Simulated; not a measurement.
# NbN2H6, a composed functional: a self-consistent calculation at fixed positions

Program: an electronic-structure code (development build), plane waves with its own PAW datasets. The system is an isolated atom, molecule or cluster in a periodic box.

## Input

Lengths are in Å, energies in eV and positions fractional. Keys for the starting density, mixing and convergence are left out.

```yaml
crystal:
  lattice:
    - [12.951053, 0.0, 0.0]
    - [0.0, 12.135838, 0.0]
    - [0.0, 0.0, 14.768463]
  atoms:
    - { symbol: Nb, position: [0.484242917, 0.490945897, 0.505438711], spin: 1 }
    - { symbol: "N", position: [0.408392478, 0.440615287, 0.643387286] }
    - { symbol: H, position: [0.356444454, 0.380388297, 0.632989119] }
    - { symbol: H, position: [0.460641167, 0.416731314, 0.687419678] }
    - { symbol: H, position: [0.368588812, 0.510800677, 0.6680702] }
    - { symbol: "N", position: [0.561300797, 0.542087345, 0.366425721] }
    - { symbol: H, position: [0.538164761, 0.48848302, 0.312580322] }
    - { symbol: H, position: [0.548976563, 0.619611703, 0.347770189] }
    - { symbol: H, position: [0.643555546, 0.523003616, 0.369691621] }
kpoints:
  mp_grid: { grid: [1, 1, 1], shift: [0.0, 0.0, 0.0] }
magnetization:
  spin_polarized: true
scf:
  occupations: { method: fermi_dirac, width: 0.0434 }
hamiltonian:
  pseudopotentials: { kind: paw }
  xc: { exchange: { rpw86: 0.48, rpbe: 0.52 }, correlation: pbe }
basis:
  ecutwfc: 420
```

## Result

- Free energy: -5442.5797 eV per cell, -604.7311 eV per atom (its zero depends on the PAW datasets)
- Energy extrapolated to zero smearing: -5442.5682 eV per cell
- Valence electrons: 29
- k-points at the start of the run: 1
- Spin: collinear
- Total spin moment of the cell: about 4.9 μB

Electrons near each atom are the smooth valence density's integral over a sphere (radii in Å: Nb 1.40, N 1.02, H 0.66). The spheres may overlap, only waves up to 11 Å⁻¹ are summed, and the values aren't ionic charges. The spin moments are the program's own, from other spheres that don't overlap.

| Atom | Electrons | Spin moment, μB |
|---|---|---|
| Nb 1 | 11.25 | 2.05 |
| N 2 | 5.49 | 0.00 |
| H 3 | 0.98 | 0.00 |
| H 4 | 1.03 | 0.00 |
| H 5 | 0.88 | 0.01 |
| N 6 | 5.38 | 0.00 |
| H 7 | 0.87 | 0.01 |
| H 8 | 1.00 | 0.00 |
| H 9 | 0.84 | 0.01 |

Long-wave Fourier components of the smooth valence density, as its integral over the cell times exp(-iG·r), in electrons:

| h k l | d, Å | Re | Im |
|---|---|---|---|
| 0 0 1 | 14.768 | -22.2 | 0.69 |
| 1 0 0 | 12.951 | -25.7 | -2.48 |
| 0 1 0 | 12.136 | -26.7 | -1.54 |
| 1 0 1 | 9.737 | 25.6 | 1.69 |
| 1 0 -1 | 9.737 | 14.5 | 1.92 |
| 0 1 1 | 9.376 | 24.3 | 0.64 |
| 0 1 -1 | 9.376 | 17.0 | 1.53 |
| 1 1 0 | 8.855 | 21.5 | 3.31 |
| 1 -1 0 | 8.855 | 26.1 | 0.98 |
| 1 1 1 | 7.595 | -25.3 | -3.04 |
| 1 1 -1 | 7.595 | -9.16 | -1.80 |
| 1 -1 1 | 7.595 | -22.1 | -0.18 |
| 1 -1 -1 | 7.595 | -18.1 | -1.29 |
| 0 0 2 | 7.384 | 8.17 | -0.63 |

This state isn't known to be the ground state.
